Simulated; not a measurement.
# S4Cs2Pd3, r2SCAN0: a self-consistent calculation at fixed positions

Program: an electronic-structure code (development build), plane waves with its own PAW datasets. The cell is strained, with displaced atoms. It was generated, and needn't be a real material.

## Input

Lengths are in Å, energies in eV and positions fractional. Keys for the starting density, mixing and convergence are left out.

```yaml
crystal:
  lattice:
    - [3.243412, 0.080454, 5.560449]
    - [3.171159, -6.893353, -0.062804]
    - [3.047281, -0.10356, -5.443022]
  atoms:
    - { symbol: S, position: [0.547343, 0.225329, 0.215009] }
    - { symbol: S, position: [0.222623, 0.206014, 0.558874] }
    - { symbol: S, position: [0.424688, 0.772667, 0.777303] }
    - { symbol: S, position: [0.790237, 0.786265, 0.436669] }
    - { symbol: Cs, position: [0.147194, 0.687852, 0.139706] }
    - { symbol: Cs, position: [0.836774, 0.326742, 0.84828] }
    - { symbol: Pd, position: [0.501155, 0.994831, 0.518585] }
    - { symbol: Pd, position: [0.002885, 0.008963, 0.488896] }
    - { symbol: Pd, position: [0.498491, 0.000813, 0.015651] }
kpoints:
  mp_grid: { grid: [2, 2, 2], shift: [0, 0, 0] }
magnetization:
  spin_polarized: false
scf:
  occupations: { method: fermi_dirac }
hamiltonian:
  pseudopotentials: { kind: paw }
  xc: r2scan0
basis:
  ecutwfc: 500
```

## Result

The hybrid ran on the mesh above. Its free energy and density were then corrected to a 4×3×4 mesh, by adding the change that an r2SCAN run showed between the two meshes.

- Free energy: -35956.7665 eV per cell, -3995.1963 eV per atom (its zero depends on the PAW datasets)
- Valence electrons: 96
- k-points at the start of the run: 8
- Spin: not polarised

Electrons near each atom are the smooth valence density's integral over a sphere (radii in Å: S 1.32, Cs 1.40, Pd 1.40). The spheres may overlap, only waves up to 11 Å⁻¹ are summed, and the values aren't ionic charges.

| Atom | Electrons |
|---|---|
| S 1 | 5.39 |
| S 2 | 5.57 |
| S 3 | 5.39 |
| S 4 | 5.48 |
| Cs 5 | 6.68 |
| Cs 6 | 6.68 |
| Pd 7 | 17.42 |
| Pd 8 | 17.60 |
| Pd 9 | 17.60 |

Long-wave Fourier components of the smooth valence density, as the integral over the cell of the density times exp(-iG·r), in electrons:

| h k l | d, Å | Re | Im |
|---|---|---|---|
| 0 1 0 | 6.879 | 47.4 | -0.11 |
| 1 0 -1 | 5.496 | -13.8 | 1.50 |
| 1 0 0 | 5.162 | -15.3 | -0.80 |
| 1 1 0 | 5.126 | -15.4 | -1.21 |
| 0 1 1 | 5.046 | -17.3 | -0.77 |
| 0 0 1 | 4.965 | -14.7 | -0.60 |
| 1 -1 -1 | 4.368 | -20.7 | 0.61 |
| 1 1 -1 | 4.223 | -19.6 | 2.06 |
| 1 -1 0 | 3.552 | -17.5 | -0.62 |
| 0 2 1 | 3.530 | -17.4 | 0.57 |
| 1 2 0 | 3.517 | -18.6 | -1.51 |
| 0 1 -1 | 3.447 | -17.3 | 1.34 |
| 0 2 0 | 3.439 | 21.7 | -0.65 |
| 2 0 -1 | 3.151 | -0.37 | 2.00 |

This state isn't known to be the ground state.
